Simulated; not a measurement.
# Bi2O4Cl2Sr2, r2SCAN: a self-consistent calculation at fixed positions

Program: an electronic-structure code (development build), plane waves with its own PAW datasets. The cell is a known structure type with other elements put in, at an estimated volume. It was generated, and needn't be a real material.

## Input

Lengths are in Å, energies in eV and positions fractional. Keys for the starting density, mixing and convergence are left out.

```yaml
crystal:
  lattice:
    - [5.623221, 0.0, 0.0]
    - [2.81161, -6.251782, 0.0]
    - [0.0, 0.0, -5.504665]
  atoms:
    - { symbol: Bi, position: [0.0796, 0.8408, 0.75] }
    - { symbol: Bi, position: [0.9204, 0.1592, 0.25] }
    - { symbol: O, position: [0.247, 0.0, 0.0] }
    - { symbol: O, position: [0.753, 0.0, 0.5] }
    - { symbol: O, position: [0.753, 0.0, 0.0] }
    - { symbol: O, position: [0.247, 0.0, 0.5] }
    - { symbol: Cl, position: [0.7456, 0.5088, 0.75] }
    - { symbol: Cl, position: [0.2544, 0.4912, 0.25] }
    - { symbol: Sr, position: [0.3943, 0.2114, 0.75] }
    - { symbol: Sr, position: [0.6057, 0.7886, 0.25] }
kpoints:
  mp_grid: { grid: [4, 3, 3], shift: [0.5, 0.0, 0.0] }
magnetization:
  spin_polarized: false
scf:
  occupations: { method: cold, width: 0.2571 }
  lower_state_search: "off"
hamiltonian:
  pseudopotentials: { kind: paw }
  xc: r2scan
basis:
  ecutwfc: 500
```

## Result

- Free energy: -36385.3244 eV per cell, -3638.5324 eV per atom (its zero depends on the PAW datasets)
- Energy extrapolated to zero smearing: -36385.3244 eV per cell
- Valence electrons: 88
- k-points at the start of the run: 12
- Spin: not polarised

Electrons near each atom are the smooth valence density's integral over a sphere (radii in Å: Bi 1.40, O 0.95, Cl 1.28, Sr 1.40). The spheres may overlap, only waves up to 11 Å⁻¹ are summed, and the values aren't ionic charges.

| Atom | Electrons |
|---|---|
| Bi 1 | 12.83 |
| Bi 2 | 12.83 |
| O 3 | 5.75 |
| O 4 | 5.75 |
| O 5 | 5.75 |
| O 6 | 5.75 |
| Cl 7 | 6.22 |
| Cl 8 | 6.22 |
| Sr 9 | 8.15 |
| Sr 10 | 8.15 |

Long-wave Fourier components of the smooth valence density, as its integral over the cell times exp(-iG·r), in electrons:

| h k l | d, Å | Re | Im |
|---|---|---|---|
| 0 1 0 | 6.252 | 28.1 | 0.00 |
| 1 0 0 | 5.128 | 8.78 | 0.00 |
| 1 1 0 | 5.128 | 8.78 | 0.00 |
| 0 1 1 | 4.131 | -5.51 | 0.00 |
| 0 1 -1 | 4.131 | 5.51 | 0.00 |
| 1 0 1 | 3.752 | 7.24 | 0.00 |
| 1 0 -1 | 3.752 | -7.24 | 0.00 |
| 1 1 1 | 3.752 | -7.24 | 0.00 |
| 1 1 -1 | 3.752 | 7.24 | 0.00 |
| 1 2 0 | 3.348 | 6.29 | 0.00 |
| 1 -1 0 | 3.348 | 6.29 | 0.00 |
| 0 2 0 | 3.126 | 10.5 | 0.00 |
| 1 2 1 | 2.861 | -29.6 | 0.00 |
| 1 2 -1 | 2.861 | 29.6 | 0.00 |

This state isn't known to be the ground state.
